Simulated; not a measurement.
# Ce2, r2SCANh: a self-consistent calculation at fixed positions

Program: an electronic-structure code (development build), plane waves with its own PAW datasets. The cell matches entry 1533274 of the Crystallography Open Database, at 1.000 times its volume per atom.

## Input

Lengths are in Å, energies in eV and positions fractional. Keys for the starting density, mixing and convergence are left out.

```yaml
crystal:
  lattice:
    - [1.547, 3.0035, 0.0]
    - [1.547, -3.0035, 0.0]
    - [0.0, 0.0, -5.246]
  atoms:
    - { symbol: Ce, position: [0.105, 0.895, 0.75] }
    - { symbol: Ce, position: [0.895, 0.105, 0.25] }
kpoints:
  mp_grid: { grid: [4, 4, 2], shift: [0, 0, 0] }
magnetization:
  spin_polarized: false
scf:
  occupations: { method: fermi_dirac }
hamiltonian:
  pseudopotentials: { kind: paw }
  xc: r2scanh
basis:
  ecutwfc: 500
```

## Result

The hybrid ran on the mesh above. Its free energy and density were then corrected to a 6×6×4 mesh, by adding the change that an r2SCAN run showed between the two meshes.

- Free energy: -13177.8031 eV per cell, -6588.9015 eV per atom (its zero depends on the PAW datasets)
- Valence electrons: 24
- k-points at the start of the run: 14
- Spin: not polarised

Electrons near each atom are the smooth valence density's integral over a sphere (radii in Å: Ce 1.40). The spheres may overlap, only waves up to 11 Å⁻¹ are summed, and the values aren't ionic charges.

| Atom | Electrons |
|---|---|
| Ce 1 | 9.70 |
| Ce 2 | 9.70 |

Long-wave Fourier components of the smooth valence density, as its integral over the cell times exp(-iG·r), in electrons:

| h k l | d, Å | Re | Im |
|---|---|---|---|
| 1 -1 0 | 3.003 | 2.31 | 0.00 |
| 0 1 0 | 2.751 | 6.03 | 0.00 |
| 1 0 0 | 2.751 | 6.03 | 0.00 |
| 0 0 2 | 2.623 | -6.73 | 0.00 |
| 1 -1 1 | 2.607 | 6.39 | 0.00 |
| 1 -1 -1 | 2.607 | -6.39 | 0.00 |
| 0 1 1 | 2.436 | -3.42 | 0.00 |
| 0 1 -1 | 2.436 | 3.42 | 0.00 |
| 1 0 1 | 2.436 | 3.42 | 0.00 |
| 1 0 -1 | 2.436 | -3.42 | 0.00 |
| 1 -1 2 | 1.976 | -0.62 | 0.00 |
| 1 -1 -2 | 1.976 | -0.62 | 0.00 |
| 0 1 2 | 1.898 | -1.65 | 0.00 |
| 0 1 -2 | 1.898 | -1.65 | 0.00 |

This state isn't known to be the ground state.
